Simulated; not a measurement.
# ScSi2Cl2, r2SCAN: a self-consistent calculation at fixed positions

Program: an electronic-structure code (development build), plane waves with its own PAW datasets. The cell is a known structure type with other elements put in, at an estimated volume. It was generated, and needn't be a real material.

## Input

Lengths are in Å, energies in eV and positions fractional. Keys for the starting density, mixing and convergence are left out.

```yaml
crystal:
  lattice:
    - [2.150661, 3.725052, 0.0]
    - [-2.150661, 3.725052, 0.0]
    - [0.0, 0.0, 7.467902]
  atoms:
    - { symbol: Sc, position: [0.0, 0.0, 0.0] }
    - { symbol: Si, position: [0.33333, 0.33334, 0.2617] }
    - { symbol: Si, position: [0.66667, 0.66666, 0.7383] }
    - { symbol: Cl, position: [0.33333, 0.33334, 0.6298] }
    - { symbol: Cl, position: [0.66667, 0.66666, 0.3702] }
kpoints:
  mp_grid: { grid: [5, 5, 3], shift: [0.0, 0.0, 0.5] }
magnetization:
  spin_polarized: false
scf:
  occupations: { method: fermi_dirac }
  lower_state_search: "off"
hamiltonian:
  pseudopotentials: { kind: paw }
  xc: r2scan
basis:
  ecutwfc: 500
```

## Result

- Free energy: -5582.9369 eV per cell, -1116.5874 eV per atom (its zero depends on the PAW datasets)
- Energy extrapolated to zero smearing: -5582.8516 eV per cell
- Valence electrons: 33
- k-points at the start of the run: 12
- Spin: not polarised

Electrons near each atom are the smooth valence density's integral over a sphere (radii in Å: Sc 1.40, Si 1.40, Cl 1.28). The spheres may overlap, only waves up to 11 Å⁻¹ are summed, and the values aren't ionic charges.

| Atom | Electrons |
|---|---|
| Sc 1 | 9.24 |
| Si 2 | 2.87 |
| Si 3 | 2.87 |
| Cl 4 | 6.20 |
| Cl 5 | 6.20 |

Long-wave Fourier components of the smooth valence density, as its integral over the cell times exp(-iG·r), in electrons:

| h k l | d, Å | Re | Im |
|---|---|---|---|
| 0 0 1 | 7.468 | 0.75 | 0.00 |
| 0 0 2 | 3.734 | 3.55 | 0.00 |
| 1 0 0 | 3.725 | 1.20 | 0.00 |
| 0 1 0 | 3.725 | 1.20 | 0.00 |
| 1 1 0 | 3.725 | 1.20 | 0.00 |
| 1 0 1 | 3.333 | 12.2 | 0.00 |
| 1 0 -1 | 3.333 | 6.77 | 0.00 |
| 0 1 1 | 3.333 | 12.2 | 0.00 |
| 0 1 -1 | 3.333 | 6.77 | 0.00 |
| 1 1 1 | 3.333 | 6.77 | 0.00 |
| 1 1 -1 | 3.333 | 12.2 | 0.00 |
| 1 0 2 | 2.637 | 1.53 | 0.00 |
| 1 0 -2 | 2.637 | 11.2 | 0.00 |
| 0 1 2 | 2.637 | 1.53 | 0.00 |

This state isn't known to be the ground state.
